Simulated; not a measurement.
# Zn2Li2, r2SCANh: a self-consistent calculation at fixed positions

Program: an electronic-structure code (development build), plane waves with its own PAW datasets. The cell is a crystal's, with a point defect. It was generated, and needn't be a real material.

## Input

Lengths are in Å, energies in eV and positions fractional. Keys for the starting density, mixing and convergence are left out.

```yaml
crystal:
  lattice:
    - [-0.036826, 3.199526, 3.14996]
    - [3.057101, -0.081082, 3.194216]
    - [2.955121, 3.141803, 0.020897]
  atoms:
    - { symbol: Zn, position: [0.486155, 0.498606, 0.511717] }
    - { symbol: Li, position: [0.709981, 0.74288, 0.789966] }
    - { symbol: Li, position: [0.991441, 0.963796, 0.034068] }
    - { symbol: Zn, position: [0.280229, 0.26884, 0.209901] }
kpoints:
  mp_grid: { grid: [3, 3, 4], shift: [0, 0, 0] }
magnetization:
  spin_polarized: false
scf:
  occupations: { method: fermi_dirac, width: 0.1242 }
hamiltonian:
  pseudopotentials: { kind: paw }
  xc: r2scanh
basis:
  ecutwfc: 500
```

## Result

The hybrid ran on the mesh above. Its free energy and density were then corrected to a 5×5×5 mesh, by adding the change that an r2SCAN run showed between the two meshes.

- Free energy: -7060.9994 eV per cell, -1765.2499 eV per atom (its zero depends on the PAW datasets)
- Valence electrons: 30
- k-points at the start of the run: 19
- Spin: not polarised

Electrons near each atom are the smooth valence density's integral over a sphere (radii in Å: Zn 1.40, Li 1.40). The spheres may overlap, only waves up to 11 Å⁻¹ are summed, and the values aren't ionic charges.

| Atom | Electrons |
|---|---|
| Zn 1 | 11.23 |
| Li 2 | 2.74 |
| Li 3 | 2.76 |
| Zn 4 | 11.23 |

Long-wave Fourier components of the smooth valence density, as its integral over the cell times exp(-iG·r), in electrons:

| h k l | d, Å | Re | Im |
|---|---|---|---|
| 0 1 0 | 3.702 | -8.57 | -6.85 |
| 1 0 0 | 3.632 | -9.51 | -7.84 |
| 1 1 1 | 3.576 | -6.58 | 7.13 |
| 0 0 1 | 3.541 | -4.37 | -6.70 |
| 1 0 1 | 3.209 | -0.01 | -0.74 |
| 1 1 0 | 3.161 | 0.39 | 3.45 |
| 0 1 1 | 3.022 | 0.09 | -1.28 |
| 0 1 -1 | 2.259 | 16.4 | -0.84 |
| 1 -1 0 | 2.250 | 17.0 | 0.10 |
| 2 1 1 | 2.244 | 16.7 | -0.30 |
| 1 2 1 | 2.207 | 16.7 | -0.40 |
| 1 0 -1 | 2.162 | 15.6 | -0.68 |
| 1 1 2 | 2.153 | 16.4 | 0.43 |
| 1 -1 1 | 1.954 | -3.69 | -5.26 |

This state isn't known to be the ground state.
